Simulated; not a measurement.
# Na6S2O7F2, PBE: a self-consistent calculation at fixed positions

Program: an electronic-structure code (development build), plane waves with its own PAW datasets. The cell is a crystal's, with a point defect. It was generated, and needn't be a real material.

## Input

Lengths are in Å, energies in eV and positions fractional. Keys for the starting density, mixing and convergence are left out.

```yaml
crystal:
  lattice:
    - [4.889913, 0.045542, -0.029028]
    - [-0.10808, 4.876942, -0.02321]
    - [-0.368148, -0.367495, 9.852907]
  atoms:
    - { symbol: Na, position: [0.494111, 0.503528, 0.013318] }
    - { symbol: Na, position: [0.506237, 0.501743, 0.503126] }
    - { symbol: Na, position: [0.989614, 0.490566, 0.252144] }
    - { symbol: Na, position: [0.013657, 0.497894, 0.746669] }
    - { symbol: Na, position: [0.506027, 0.977798, 0.260255] }
    - { symbol: Na, position: [0.479651, 0.006514, 0.741215] }
    - { symbol: S, position: [0.487592, 0.485854, 0.243903] }
    - { symbol: S, position: [0.52951, 0.49942, 0.747532] }
    - { symbol: O, position: [0.33008, 0.32599, 0.155172] }
    - { symbol: O, position: [0.321133, 0.313248, 0.649596] }
    - { symbol: O, position: [0.681678, 0.672825, 0.659351] }
    - { symbol: O, position: [0.323582, 0.651479, 0.341581] }
    - { symbol: O, position: [0.356076, 0.677925, 0.841402] }
    - { symbol: O, position: [0.669959, 0.331663, 0.344398] }
    - { symbol: O, position: [0.688726, 0.324196, 0.838377] }
    - { symbol: F, position: [0.007803, 0.018765, 0.987803] }
    - { symbol: F, position: [0.985958, 0.02554, 0.49466] }
kpoints:
  mp_grid: { grid: [4, 4, 2], shift: [0.5, 0.5, 0.5] }
magnetization:
  spin_polarized: false
scf:
  occupations: { method: fermi_dirac }
  lower_state_search: "off"
hamiltonian:
  pseudopotentials: { kind: paw }
  xc: pbe
total_charge: -1
basis:
  ecutwfc: 420
```

## Result

- Free energy: -16299.4175 eV per cell, -958.7893 eV per atom (its zero depends on the PAW datasets)
- Energy extrapolated to zero smearing: -16299.3745 eV per cell
- Valence electrons: 123
- k-points at the start of the run: 16
- Spin: not polarised

Electrons near each atom are the smooth valence density's integral over a sphere (radii in Å: Na 1.40, S 1.32, O 0.95, F 0.96). The spheres may overlap, only waves up to 11 Å⁻¹ are summed, and the values aren't ionic charges.

| Atom | Electrons |
|---|---|
| Na 1 | 9.17 |
| Na 2 | 9.63 |
| Na 3 | 9.07 |
| Na 4 | 9.21 |
| Na 5 | 8.93 |
| Na 6 | 9.33 |
| S 7 | 9.66 |
| S 8 | 9.82 |
| O 9 | 6.22 |
| O 10 | 5.87 |
| O 11 | 6.06 |
| O 12 | 6.04 |
| O 13 | 5.95 |
| O 14 | 5.99 |
| O 15 | 6.00 |
| F 16 | 6.62 |
| F 17 | 6.63 |

Long-wave Fourier components of the smooth valence density, as its integral over the cell times exp(-iG·r), in electrons:

| h k l | d, Å | Re | Im |
|---|---|---|---|
| 0 0 1 | 9.849 | -4.76 | 4.61 |
| 0 0 2 | 4.924 | -25.3 | 4.10 |
| 1 0 0 | 4.885 | -28.0 | -4.16 |
| 0 1 0 | 4.873 | -28.3 | -7.00 |
| 1 0 -1 | 4.455 | 4.88 | -2.55 |
| 0 1 -1 | 4.442 | 4.38 | -1.60 |
| 1 0 1 | 4.301 | -1.66 | -4.36 |
| 0 1 1 | 4.297 | -2.06 | -1.49 |
| 1 0 -2 | 3.547 | 15.0 | 1.07 |
| 0 1 -2 | 3.539 | 14.6 | -0.73 |
| 1 -1 0 | 3.476 | 8.33 | 2.51 |
| 1 1 0 | 3.425 | 14.1 | -0.42 |
| 1 0 2 | 3.394 | 4.96 | 1.86 |
| 0 1 2 | 3.394 | 5.86 | 0.47 |

This state isn't known to be the ground state.
